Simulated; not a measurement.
# Al2Si2Na2Pb2F2Cl2, r2SCAN: a self-consistent calculation at fixed positions

Program: an electronic-structure code (development build), plane waves with its own PAW datasets. The cell is a stack of two films. It was generated, and needn't be a real material.

## Input

Lengths are in Å, energies in eV and positions fractional. Keys for the starting density, mixing and convergence are left out.

```yaml
crystal:
  lattice:
    - [3.920871, -0.016381, 0.036885]
    - [0.029056, -7.262216, 0.008713]
    - [0.076199, -0.010148, 8.423297]
  atoms:
    - { symbol: Al, position: [0.711612, 0.965975, 0.125535] }
    - { symbol: Al, position: [0.199313, 0.908873, 0.355117] }
    - { symbol: Si, position: [0.227489, 0.171191, 0.137659] }
    - { symbol: Si, position: [0.647623, 0.701426, 0.404247] }
    - { symbol: Na, position: [0.163252, 0.528824, 0.105837] }
    - { symbol: Na, position: [0.760012, 0.301508, 0.392763] }
    - { symbol: Pb, position: [0.836076, 0.939374, 0.821974] }
    - { symbol: Pb, position: [0.348719, 0.533561, 0.640299] }
    - { symbol: F, position: [0.893112, 0.388537, 0.872898] }
    - { symbol: F, position: [0.32909, 0.042279, 0.609971] }
    - { symbol: Cl, position: [0.825801, 0.734058, 0.616028] }
    - { symbol: Cl, position: [0.360272, 0.711211, 0.871898] }
kpoints:
  mp_grid: { grid: [5, 3, 2], shift: [0.0, 0.0, 0.5] }
magnetization:
  spin_polarized: false
scf:
  occupations: { method: fermi_dirac }
  lower_state_search: "off"
hamiltonian:
  pseudopotentials: { kind: paw }
  xc: r2scan
basis:
  ecutwfc: 500
```

## Result

- Free energy: -32959.5797 eV per cell, -2746.6316 eV per atom (its zero depends on the PAW datasets)
- Energy extrapolated to zero smearing: -32959.5523 eV per cell
- Valence electrons: 88
- k-points at the start of the run: 15
- Spin: not polarised

Electrons near each atom are the smooth valence density's integral over a sphere (radii in Å: Al 1.40, Si 1.40, Na 1.40, Pb 1.40, F 0.96, Cl 1.28). The spheres may overlap, only waves up to 11 Å⁻¹ are summed, and the values aren't ionic charges.

| Atom | Electrons |
|---|---|
| Al 1 | 2.23 |
| Al 2 | 2.09 |
| Si 3 | 3.25 |
| Si 4 | 4.00 |
| Na 5 | 8.35 |
| Na 6 | 8.28 |
| Pb 7 | 12.17 |
| Pb 8 | 12.25 |
| F 9 | 6.65 |
| F 10 | 6.66 |
| Cl 11 | 6.88 |
| Cl 12 | 6.50 |

Long-wave Fourier components of the smooth valence density, as its integral over the cell times exp(-iG·r), in electrons:

| h k l | d, Å | Re | Im |
|---|---|---|---|
| 0 0 1 | 8.422 | -3.49 | 20.4 |
| 0 1 0 | 7.262 | -7.51 | 8.45 |
| 0 1 1 | 5.506 | -11.8 | 4.45 |
| 0 1 -1 | 5.494 | 12.4 | -2.13 |
| 0 0 2 | 4.211 | -3.12 | -1.68 |
| 1 0 0 | 3.920 | 3.82 | 0.07 |
| 0 1 2 | 3.647 | 1.13 | 4.43 |
| 0 1 -2 | 3.639 | -11.1 | -9.51 |
| 0 2 0 | 3.631 | 12.5 | 3.08 |
| 1 0 1 | 3.579 | 10.1 | -3.10 |
| 1 0 -1 | 3.529 | 11.2 | -0.64 |
| 1 1 0 | 3.462 | 4.33 | 5.71 |
| 1 -1 0 | 3.438 | -4.86 | 11.9 |
| 0 2 1 | 3.337 | 2.80 | 14.8 |

This state isn't known to be the ground state.
